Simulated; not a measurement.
# TbZn5, PBE: a self-consistent calculation at fixed positions

Program: an electronic-structure code (development build), plane waves with its own PAW datasets. The cell is a known structure type with other elements put in, at an estimated volume. It was generated, and needn't be a real material.

## Input

Lengths are in Å, energies in eV and positions fractional. Keys for the starting density, mixing and convergence are left out.

```yaml
crystal:
  lattice:
    - [5.374551, 0.0, 0.0]
    - [-2.687275, 4.6545, 0.0]
    - [0.0, 0.0, 4.236294]
  atoms:
    - { symbol: Tb, position: [0.0, 0.0, 0.0] }
    - { symbol: Zn, position: [0.3333, 0.6667, 0.0] }
    - { symbol: Zn, position: [0.6666, 0.3333, 0.0] }
    - { symbol: Zn, position: [0.5, 0.0, 0.5] }
    - { symbol: Zn, position: [0.5, 0.5, 0.5] }
    - { symbol: Zn, position: [0.0, 0.5, 0.5] }
kpoints:
  mp_grid: { grid: [4, 4, 4], shift: [0.0, 0.0, 0.5] }
magnetization:
  spin_polarized: false
scf:
  occupations: { method: fermi_dirac }
  lower_state_search: "off"
hamiltonian:
  pseudopotentials: { kind: paw }
  xc: pbe
basis:
  ecutwfc: 420
```

## Result

- Free energy: -26535.5961 eV per cell, -4422.5993 eV per atom (its zero depends on the PAW datasets)
- Energy extrapolated to zero smearing: -26535.1661 eV per cell
- Valence electrons: 79
- k-points at the start of the run: 14
- Spin: not polarised

Electrons near each atom are the smooth valence density's integral over a sphere (radii in Å: Tb 1.40, Zn 1.40). The spheres may overlap, only waves up to 11 Å⁻¹ are summed, and the values aren't ionic charges.

| Atom | Electrons |
|---|---|
| Tb 1 | 16.75 |
| Zn 2 | 11.39 |
| Zn 3 | 11.39 |
| Zn 4 | 11.39 |
| Zn 5 | 11.39 |
| Zn 6 | 11.39 |

Long-wave Fourier components of the smooth valence density, as the integral over the cell of the density times exp(-iG·r), in electrons:

| h k l | d, Å | Re | Im |
|---|---|---|---|
| 0 1 0 | 4.654 | -5.31 | 0.00 |
| 1 0 0 | 4.654 | -5.32 | 0.00 |
| 1 -1 0 | 4.654 | -5.32 | 0.00 |
| 0 0 1 | 4.236 | 4.49 | 0.00 |
| 0 1 1 | 3.133 | 12.0 | 0.00 |
| 0 1 -1 | 3.133 | 12.0 | 0.00 |
| 1 0 1 | 3.133 | 12.0 | 0.00 |
| 1 0 -1 | 3.133 | 12.0 | 0.00 |
| 1 -1 1 | 3.133 | 12.0 | 0.00 |
| 1 -1 -1 | 3.133 | 12.0 | 0.00 |
| 1 1 0 | 2.687 | 18.5 | 0.00 |
| 1 -2 0 | 2.687 | 18.5 | 0.00 |
| 2 -1 0 | 2.687 | 18.5 | 0.01 |
| 0 2 0 | 2.327 | 23.6 | 0.00 |

This state isn't known to be the ground state. Spin polarisation was switched off, and a magnetic state may lie much lower.
